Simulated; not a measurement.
# Sb2Te4Sn, PBE: a self-consistent calculation at fixed positions

Program: an electronic-structure code (development build), plane waves with its own PAW datasets. The cell is strained, with displaced atoms. It was generated, and needn't be a real material.

## Input

Lengths are in Å, energies in eV and positions fractional. Keys for the starting density, mixing and convergence are left out.

```yaml
crystal:
  lattice:
    - [4.428361, 0.062563, -0.0058]
    - [-2.159999, 3.794414, -0.02166]
    - [-2.214825, 1.152489, 14.605145]
  atoms:
    - { symbol: Sb, position: [0.431144, 0.511402, 0.287172] }
    - { symbol: Sb, position: [0.582641, 0.516594, 0.701765] }
    - { symbol: Te, position: [0.115571, 0.823223, 0.455233] }
    - { symbol: Te, position: [0.867128, 0.191967, 0.553533] }
    - { symbol: Sn, position: [0.01966, 0.013692, 0.981752] }
    - { symbol: Te, position: [0.215268, 0.656319, 0.843619] }
    - { symbol: Te, position: [0.767542, 0.335837, 0.136653] }
kpoints:
  mp_grid: { grid: [5, 5, 2], shift: [0.5, 0.5, 0.5] }
magnetization:
  spin_polarized: false
scf:
  occupations: { method: fermi_dirac }
  lower_state_search: "off"
hamiltonian:
  pseudopotentials: { kind: paw }
  xc: pbe
basis:
  ecutwfc: 420
```

## Result

- Free energy: -46911.7966 eV per cell, -6701.6852 eV per atom (its zero depends on the PAW datasets)
- Energy extrapolated to zero smearing: -46911.7412 eV per cell
- Valence electrons: 108
- k-points at the start of the run: 25
- Spin: not polarised

Electrons near each atom are the smooth valence density's integral over a sphere (radii in Å: Sb 1.40, Te 1.40, Sn 1.40). The spheres may overlap, only waves up to 11 Å⁻¹ are summed, and the values aren't ionic charges.

| Atom | Electrons |
|---|---|
| Sb 1 | 12.77 |
| Sb 2 | 12.85 |
| Te 3 | 14.04 |
| Te 4 | 14.04 |
| Sn 5 | 11.98 |
| Te 6 | 14.01 |
| Te 7 | 13.95 |

Long-wave Fourier components of the smooth valence density, as its integral over the cell times exp(-iG·r), in electrons:

| h k l | d, Å | Re | Im |
|---|---|---|---|
| 0 0 1 | 14.610 | -5.05 | 3.26 |
| 0 0 2 | 7.305 | 4.84 | -1.04 |
| 0 0 3 | 4.870 | -11.1 | 2.30 |
| 1 0 0 | 3.861 | 10.6 | 0.69 |
| 1 0 -1 | 3.825 | -2.21 | -4.07 |
| 0 1 0 | 3.814 | -14.2 | 0.30 |
| 1 -1 -1 | 3.770 | 3.92 | 0.38 |
| 0 1 1 | 3.759 | -9.55 | -1.77 |
| 1 -1 0 | 3.733 | -0.31 | -0.96 |
| 0 0 4 | 3.652 | 6.86 | 0.16 |
| 1 0 1 | 3.647 | 5.01 | 1.63 |
| 0 1 -1 | 3.625 | 7.96 | -2.50 |
| 1 -1 -2 | 3.573 | -6.30 | -6.17 |
| 1 0 -2 | 3.559 | 1.55 | -2.52 |

This state isn't known to be the ground state.
